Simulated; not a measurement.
# O4Gd2Rh6, RPBE: a self-consistent calculation at fixed positions

Program: an electronic-structure code (development build), plane waves with its own PAW datasets. The cell is disordered. It was generated, and needn't be a real material.

## Input

Lengths are in Å, energies in eV and positions fractional. Keys for the starting density, mixing and convergence are left out.

```yaml
crystal:
  lattice:
    - [5.441032, -0.864343, 0.749723]
    - [-0.216637, 5.490213, 0.136848]
    - [0.522555, 0.351909, 5.752588]
  atoms:
    - { symbol: O, position: [0.182672, 0.11545, 0.980732] }
    - { symbol: O, position: [0.744214, 0.524926, 0.313766] }
    - { symbol: O, position: [0.578843, 0.995538, 0.027921] }
    - { symbol: O, position: [0.747864, 0.196337, 0.163086] }
    - { symbol: Gd, position: [0.311073, 0.133797, 0.344822] }
    - { symbol: Gd, position: [0.554009, 0.437875, 0.836175] }
    - { symbol: Rh, position: [0.882508, 0.826948, 0.981392] }
    - { symbol: Rh, position: [0.000377, 0.25724, 0.746783] }
    - { symbol: Rh, position: [0.439175, 0.667066, 0.261268] }
    - { symbol: Rh, position: [0.653856, 0.964939, 0.634933] }
    - { symbol: Rh, position: [0.220194, 0.70626, 0.680748] }
    - { symbol: Rh, position: [0.073081, 0.47003, 0.101243] }
kpoints:
  mp_grid: { grid: [4, 4, 3], shift: [0.0, 0.5, 0.5] }
magnetization:
  spin_polarized: false
scf:
  occupations: { method: fermi_dirac }
  lower_state_search: "off"
hamiltonian:
  pseudopotentials: { kind: paw }
  xc: rpbe
basis:
  ecutwfc: 420
```

## Result

- Free energy: -59401.5275 eV per cell, -4950.1273 eV per atom (its zero depends on the PAW datasets)
- Energy extrapolated to zero smearing: -59400.6717 eV per cell
- Valence electrons: 162
- k-points at the start of the run: 24
- Spin: not polarised

Electrons near each atom are the smooth valence density's integral over a sphere (radii in Å: O 0.95, Gd 1.40, Rh 1.40). The spheres may overlap, only waves up to 11 Å⁻¹ are summed, and the values aren't ionic charges.

| Atom | Electrons |
|---|---|
| O 1 | 5.66 |
| O 2 | 5.54 |
| O 3 | 5.65 |
| O 4 | 5.58 |
| Gd 5 | 16.08 |
| Gd 6 | 16.06 |
| Rh 7 | 16.60 |
| Rh 8 | 16.59 |
| Rh 9 | 16.55 |
| Rh 10 | 16.24 |
| Rh 11 | 16.50 |
| Rh 12 | 16.62 |

Long-wave Fourier components of the smooth valence density, as its integral over the cell times exp(-iG·r), in electrons:

| h k l | d, Å | Re | Im |
|---|---|---|---|
| 0 0 1 | 5.608 | 19.9 | 7.93 |
| 0 1 0 | 5.351 | -3.16 | 1.11 |
| 1 0 0 | 5.307 | -2.98 | -4.82 |
| 1 0 1 | 4.402 | 8.10 | 21.5 |
| 1 -1 0 | 4.249 | -2.95 | 19.6 |
| 0 1 1 | 4.145 | -9.25 | 4.54 |
| 0 1 -1 | 3.646 | -10.6 | -6.95 |
| 1 -1 1 | 3.536 | 1.57 | -4.26 |
| 1 0 -1 | 3.471 | 24.3 | -0.85 |
| 1 1 0 | 3.421 | -4.82 | -0.03 |
| 1 1 1 | 3.278 | -13.3 | 25.0 |
| 1 -1 -1 | 3.255 | 18.8 | -0.43 |
| 0 0 2 | 2.804 | -20.2 | -7.03 |
| 1 0 2 | 2.760 | 15.7 | -5.00 |

This state isn't known to be the ground state.
